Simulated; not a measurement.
# Sr2H2Tb2, PBE: a self-consistent calculation at fixed positions

Program: an electronic-structure code (development build), plane waves with its own PAW datasets. The cell is a known structure type with other elements put in, at an estimated volume. It was generated, and needn't be a real material.

## Input

Lengths are in Å, energies in eV and positions fractional. Keys for the starting density, mixing and convergence are left out.

```yaml
crystal:
  lattice:
    - [4.136978, 0.0, 0.0]
    - [0.0, 4.136978, 0.0]
    - [0.0, 0.0, 7.99759]
  atoms:
    - { symbol: Sr, position: [0.0, 0.5, 0.2] }
    - { symbol: Sr, position: [0.5, 0.0, 0.8] }
    - { symbol: H, position: [0.0, 0.0, 0.0] }
    - { symbol: H, position: [0.5, 0.5, 0.0] }
    - { symbol: Tb, position: [0.0, 0.5, 0.7] }
    - { symbol: Tb, position: [0.5, 0.0, 0.3] }
kpoints:
  mp_grid: { grid: [4, 4, 3], shift: [0.5, 0.5, 0.5] }
magnetization:
  spin_polarized: false
scf:
  occupations: { method: fermi_dirac, width: 0.0325 }
  lower_state_search: "off"
hamiltonian:
  pseudopotentials: { kind: paw }
  xc: pbe
basis:
  ecutwfc: 420
```

## Result

- Free energy: -26993.5800 eV per cell, -4498.9300 eV per atom (its zero depends on the PAW datasets)
- Energy extrapolated to zero smearing: -26993.4269 eV per cell
- Valence electrons: 60
- k-points at the start of the run: 6
- Spin: not polarised

Electrons near each atom are the smooth valence density's integral over a sphere (radii in Å: Sr 1.40, H 0.66, Tb 1.40). The spheres may overlap, only waves up to 11 Å⁻¹ are summed, and the values aren't ionic charges.

| Atom | Electrons |
|---|---|
| Sr 1 | 8.26 |
| Sr 2 | 8.26 |
| H 3 | 0.59 |
| H 4 | 0.59 |
| Tb 5 | 16.99 |
| Tb 6 | 16.99 |

Long-wave Fourier components of the smooth valence density, as its integral over the cell times exp(-iG·r), in electrons:

| h k l | d, Å | Re | Im |
|---|---|---|---|
| 0 0 1 | 7.998 | -3.53 | 0.00 |
| 0 0 2 | 3.999 | -30.9 | 0.00 |
| 0 1 1 | 3.675 | 0.00 | -14.5 |
| 0 1 -1 | 3.675 | 0.00 | 14.5 |
| 1 0 1 | 3.675 | 0.00 | 14.5 |
| 1 0 -1 | 3.675 | 0.00 | -14.5 |
| 1 1 0 | 2.925 | -30.0 | 0.00 |
| 1 -1 0 | 2.925 | -30.0 | 0.00 |
| 0 1 2 | 2.875 | 0.00 | 18.5 |
| 0 1 -2 | 2.875 | 0.00 | -18.5 |
| 1 0 2 | 2.875 | 0.00 | -18.5 |
| 1 0 -2 | 2.875 | 0.00 | 18.5 |
| 1 1 1 | 2.747 | 5.39 | 0.00 |
| 1 1 -1 | 2.747 | 5.39 | 0.00 |

A later search on this cell and these settings reached a state 6.6 meV per atom lower, so the state above isn't the ground state.
